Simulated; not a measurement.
# Cs6Rh2, PBEsol: a self-consistent calculation at fixed positions

Program: an electronic-structure code (development build), plane waves with its own PAW datasets. The cell is a slab in vacuum. It was generated, and needn't be a real material.

## Input

Lengths are in Å, energies in eV and positions fractional. Keys for the starting density, mixing and convergence are left out.

```yaml
crystal:
  lattice:
    - [7.443472, 0.0, 0.0]
    - [-4.667263, -24.936306, 0.0]
    - [0.0, 0.0, 18.08064]
  atoms:
    - { symbol: Cs, position: [0.596747, 0.320263, 0.314292] }
    - { symbol: Cs, position: [0.872278, 0.776765, 0.119953] }
    - { symbol: Cs, position: [0.015149, 0.206939, 0.245614] }
    - { symbol: Cs, position: [0.60102, 0.362844, 0.045908] }
    - { symbol: Cs, position: [0.426245, 0.899949, 0.216737] }
    - { symbol: Cs, position: [0.294177, 0.667175, 0.047864] }
    - { symbol: Rh, position: [0.94505, 0.015495, 0.053079] }
    - { symbol: Rh, position: [0.724544, 0.552221, 0.230582] }
kpoints:
  mp_grid: { grid: [3, 1, 1], shift: [0.0, 0.5, 0.0] }
magnetization:
  spin_polarized: false
scf:
  occupations: { method: cold, width: 0.0498 }
  lower_state_search: "off"
hamiltonian:
  pseudopotentials: { kind: paw }
  xc: pbesol
basis:
  ecutwfc: 420
```

## Result

- Free energy: -46177.3685 eV per cell, -5772.1711 eV per atom (its zero depends on the PAW datasets)
- Energy extrapolated to zero smearing: -46177.3697 eV per cell
- Valence electrons: 88
- k-points at the start of the run: 2
- Spin: not polarised

Electrons near each atom are the smooth valence density's integral over a sphere (radii in Å: Cs 1.40, Rh 1.40). The spheres may overlap, only waves up to 11 Å⁻¹ are summed, and the values aren't ionic charges.

| Atom | Electrons |
|---|---|
| Cs 1 | 6.65 |
| Cs 2 | 6.65 |
| Cs 3 | 6.65 |
| Cs 4 | 6.65 |
| Cs 5 | 6.65 |
| Cs 6 | 6.66 |
| Rh 7 | 15.77 |
| Rh 8 | 15.76 |

Long-wave Fourier components of the smooth valence density, as its integral over the cell times exp(-iG·r), in electrons:

| h k l | d, Å | Re | Im |
|---|---|---|---|
| 0 1 0 | 24.936 | -2.05 | 2.24 |
| 0 0 1 | 18.081 | 39.6 | -58.3 |
| 0 1 1 | 14.638 | 9.36 | 16.6 |
| 0 1 -1 | 14.638 | 8.20 | 2.98 |
| 0 2 0 | 12.468 | 6.88 | 0.06 |
| 0 2 1 | 10.264 | 8.71 | -4.78 |
| 0 2 -1 | 10.264 | 9.05 | 0.32 |
| 0 0 2 | 9.040 | -10.0 | -28.7 |
| 0 1 2 | 8.499 | 29.9 | -4.73 |
| 0 1 -2 | 8.499 | 0.69 | 10.4 |
| 0 3 0 | 8.312 | 16.2 | 12.4 |
| 0 3 1 | 7.552 | 39.7 | -7.05 |
| 0 3 -1 | 7.552 | 0.52 | -13.3 |
| 1 -1 0 | 7.398 | 17.7 | -12.5 |

This state isn't known to be the ground state.
